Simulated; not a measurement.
# B6Cd8Zn2, a composed functional: a self-consistent calculation at fixed positions

Program: an electronic-structure code (development build), plane waves with its own PAW datasets. The cell is a slab in vacuum. It was generated, and needn't be a real material.

## Input

Lengths are in Å, energies in eV and positions fractional. Keys for the starting density, mixing and convergence are left out.

```yaml
crystal:
  lattice:
    - [3.077553, 0.0, 0.0]
    - [0.497347, -26.149923, 0.0]
    - [0.0, 0.0, 18.90091568]
  atoms:
    - { symbol: B, position: [0.943644, 0.12378, 0.54005256] }
    - { symbol: B, position: [0.039483, 0.870998, 0.5387623] }
    - { symbol: Cd, position: [0.03667, 0.299874, 0.55028634] }
    - { symbol: Cd, position: [0.093946, 0.683024, 0.53545891] }
    - { symbol: B, position: [0.464376, 0.241838, 0.52954355] }
    - { symbol: B, position: [0.524054, 0.765506, 0.53411905] }
    - { symbol: Cd, position: [0.028831, 0.814824, 0.46665886] }
    - { symbol: Cd, position: [0.003455, 0.196715, 0.44971366] }
    - { symbol: Cd, position: [0.461293, 0.932949, 0.45099364] }
    - { symbol: Cd, position: [0.538926, 0.080637, 0.45344109] }
    - { symbol: Zn, position: [0.104174, 0.497234, 0.45392319] }
    - { symbol: Cd, position: [0.473453, 0.411226, 0.54114744] }
    - { symbol: Cd, position: [0.582537, 0.576556, 0.54153942] }
    - { symbol: B, position: [0.988332, 0.616869, 0.45557882] }
    - { symbol: B, position: [0.045739, 0.374879, 0.45390626] }
    - { symbol: Zn, position: [0.003212, 0.002972, 0.53539721] }
kpoints:
  mp_grid: { grid: [6, 1, 1], shift: [0.5, 0.0, 0.0] }
magnetization:
  spin_polarized: false
scf:
  occupations: { method: fermi_dirac, width: 0.0891 }
  lower_state_search: "off"
hamiltonian:
  pseudopotentials: { kind: paw }
  xc: { exchange: r2scan, correlation: pbe }
efield:
  axis: 3
  dipole_correction: true
basis:
  ecutwfc: 500
```

## Result

- Free energy: -73701.9890 eV per cell, -4606.3743 eV per atom (its zero depends on the PAW datasets)
- Energy extrapolated to zero smearing: -73701.8637 eV per cell
- Valence electrons: 202
- k-points at the start of the run: 3
- Spin: not polarised

Electrons near each atom are the smooth valence density's integral over a sphere (radii in Å: B 1.15, Cd 1.40, Zn 1.40). The spheres may overlap, only waves up to 11 Å⁻¹ are summed, and the values aren't ionic charges.

| Atom | Electrons |
|---|---|
| B 1 | 2.10 |
| B 2 | 2.28 |
| Cd 3 | 18.90 |
| Cd 4 | 18.71 |
| B 5 | 2.51 |
| B 6 | 2.22 |
| Cd 7 | 18.97 |
| Cd 8 | 18.70 |
| Cd 9 | 18.62 |
| Cd 10 | 18.70 |
| Zn 11 | 10.84 |
| Cd 12 | 18.71 |
| Cd 13 | 18.73 |
| B 14 | 2.20 |
| B 15 | 2.11 |
| Zn 16 | 10.91 |

Long-wave Fourier components of the smooth valence density, as its integral over the cell times exp(-iG·r), in electrons:

| h k l | d, Å | Re | Im |
|---|---|---|---|
| 0 1 0 | 26.150 | 1.51 | -4.59 |
| 0 0 1 | 18.901 | -192 | -1.08 |
| 0 1 1 | 15.318 | -1.61 | -14.5 |
| 0 1 -1 | 15.318 | -0.98 | 21.5 |
| 0 2 0 | 13.075 | 3.43 | -1.25 |
| 0 2 1 | 10.753 | -4.86 | -2.87 |
| 0 2 -1 | 10.753 | -1.60 | 5.26 |
| 0 0 2 | 9.450 | 164 | 1.69 |
| 0 1 2 | 8.888 | 1.28 | 33.1 |
| 0 1 -2 | 8.888 | 0.16 | -34.0 |
| 0 3 0 | 8.717 | 4.15 | 7.14 |
| 0 3 1 | 7.915 | -4.25 | 12.1 |
| 0 3 -1 | 7.915 | -3.75 | -24.7 |
| 0 2 2 | 7.659 | 5.42 | 6.22 |

This state isn't known to be the ground state.
